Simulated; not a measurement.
# Na4H2, a composed functional: a self-consistent calculation at fixed positions

Program: an electronic-structure code (development build), plane waves with its own PAW datasets. The cell is a known structure type with other elements put in, at an estimated volume, with no exact symmetry. It was generated, and needn't be a real material.

## Input

Lengths are in Å, energies in eV and positions fractional. Keys for the starting density, mixing and convergence are left out.

```yaml
crystal:
  lattice:
    - [3.94844945, -0.01772005, -0.02262884]
    - [-0.01768918, 3.87824147, 0.02674789]
    - [1.5440068, 0.03744186, 6.47084353]
  atoms:
    - { symbol: Na, position: [0.922907, 0.26377, 0.230189] }
    - { symbol: Na, position: [0.086695, 0.788996, 0.766994] }
    - { symbol: Na, position: [0.534964, 0.259275, 0.803202] }
    - { symbol: Na, position: [0.479104, 0.764208, 0.164856] }
    - { symbol: H, position: [0.649312, 0.235908, 0.394158] }
    - { symbol: H, position: [0.380819, 0.750688, 0.607995] }
kpoints:
  mp_grid: { grid: [5, 5, 3], shift: [0.0, 0.0, 0.0] }
magnetization:
  spin_polarized: false
scf:
  occupations: { method: tetrahedron }
  lower_state_search: "off"
hamiltonian:
  pseudopotentials: { kind: paw }
  xc: { exchange: { rpw86: 0.17, slater: 0.83 }, correlation: pbe }
basis:
  ecutwfc: 420
```

## Result

- Free energy: -5872.4523 eV per cell, -978.7421 eV per atom (its zero depends on the PAW datasets)
- Valence electrons: 38
- k-points at the start of the run: 38
- Spin: not polarised

Electrons near each atom are the smooth valence density's integral over a sphere (radii in Å: Na 1.40, H 0.66). The spheres may overlap, only waves up to 11 Å⁻¹ are summed, and the values aren't ionic charges.

| Atom | Electrons |
|---|---|
| Na 1 | 8.80 |
| Na 2 | 8.77 |
| Na 3 | 8.39 |
| Na 4 | 8.38 |
| H 5 | 0.63 |
| H 6 | 0.63 |

Long-wave Fourier components of the smooth valence density, as its integral over the cell times exp(-iG·r), in electrons:

| h k l | d, Å | Re | Im |
|---|---|---|---|
| 0 0 1 | 6.479 | 7.20 | 0.73 |
| 0 1 0 | 3.878 | 1.43 | -0.21 |
| 1 0 0 | 3.846 | -2.99 | 0.38 |
| 1 0 1 | 3.695 | 2.05 | -0.83 |
| 0 1 1 | 3.348 | -1.89 | 2.39 |
| 0 1 -1 | 3.308 | 2.36 | -0.18 |
| 0 0 2 | 3.240 | -21.3 | -1.98 |
| 1 0 -1 | 3.020 | -8.35 | 0.69 |
| 1 0 2 | 2.811 | -4.26 | 1.27 |
| 1 -1 0 | 2.747 | -8.79 | -0.64 |
| 1 1 0 | 2.714 | 9.92 | -1.65 |
| 1 -1 1 | 2.680 | 21.0 | 2.82 |
| 1 1 1 | 2.670 | -19.9 | 1.97 |
| 0 1 2 | 2.503 | 6.66 | 1.74 |

This state isn't known to be the ground state.
